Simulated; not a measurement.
# LiSi3Au, a composed functional: a self-consistent calculation at fixed positions

Program: an electronic-structure code (development build), plane waves with its own PAW datasets. The cell is a known structure type with other elements put in, then strained and with its atoms displaced. It was generated, and needn't be a real material.

## Input

Lengths are in Å, energies in eV and positions fractional. Keys for the starting density, mixing and convergence are left out.

```yaml
crystal:
  lattice:
    - [0.011561, 4.307075, 0.025129]
    - [4.101212, 0.011561, 0.04171]
    - [2.003363, 2.127374, -5.307075]
  atoms:
    - { symbol: Li, position: [0.633714, 0.618553, 0.745805] }
    - { symbol: Si, position: [0.748992, 0.248071, 0.490601] }
    - { symbol: Si, position: [0.24941, 0.748427, 0.499554] }
    - { symbol: Au, position: [0.993487, 0.993551, 0.997511] }
    - { symbol: Si, position: [0.380647, 0.391336, 0.225679] }
kpoints:
  mp_grid: { grid: [3, 3, 2], shift: [0, 0, 0] }
magnetization:
  spin_polarized: false
scf:
  occupations: { method: cold, width: 0.1633 }
hamiltonian:
  pseudopotentials: { kind: paw }
  xc:
    exchange: pbe
    correlation: pbe
    exx: { coeff: 0.276, omega: 0.144 }
basis:
  ecutwfc: 420
```

## Result

The hybrid ran on the mesh above. Its free energy and density were then corrected to a 5×5×4 mesh, by adding the change that a PBE run showed between the two meshes.

- Free energy: -15263.4125 eV per cell, -3052.6825 eV per atom (its zero depends on the PAW datasets)
- Valence electrons: 34
- k-points at the start of the run: 10
- Spin: not polarised

Electrons near each atom are the smooth valence density's integral over a sphere (radii in Å: Li 1.40, Si 1.40, Au 1.40). The spheres may overlap, only waves up to 11 Å⁻¹ are summed, and the values aren't ionic charges.

| Atom | Electrons |
|---|---|
| Li 1 | 3.05 |
| Si 2 | 3.03 |
| Si 3 | 3.08 |
| Au 4 | 17.62 |
| Si 5 | 3.20 |

Long-wave Fourier components of the smooth valence density, as its integral over the cell times exp(-iG·r), in electrons:

| h k l | d, Å | Re | Im |
|---|---|---|---|
| 0 0 1 | 5.339 | 11.3 | -0.02 |
| 1 0 0 | 4.011 | 11.5 | 0.88 |
| 1 0 1 | 3.978 | 11.3 | 0.52 |
| 0 1 0 | 3.854 | 11.1 | 0.90 |
| 0 1 1 | 3.803 | 11.1 | 0.36 |
| 1 1 1 | 2.978 | 12.5 | 1.08 |
| 1 -1 0 | 2.962 | 12.5 | -0.09 |
| 1 0 -1 | 2.760 | 12.7 | 0.79 |
| 1 0 2 | 2.728 | 12.3 | 0.16 |
| 0 1 -1 | 2.715 | 12.3 | 0.88 |
| 0 0 2 | 2.670 | 9.43 | 0.13 |
| 0 1 2 | 2.662 | 12.2 | 0.18 |
| 1 1 0 | 2.626 | 11.5 | -0.25 |
| 1 -1 1 | 2.597 | 11.6 | 1.32 |

This state isn't known to be the ground state.
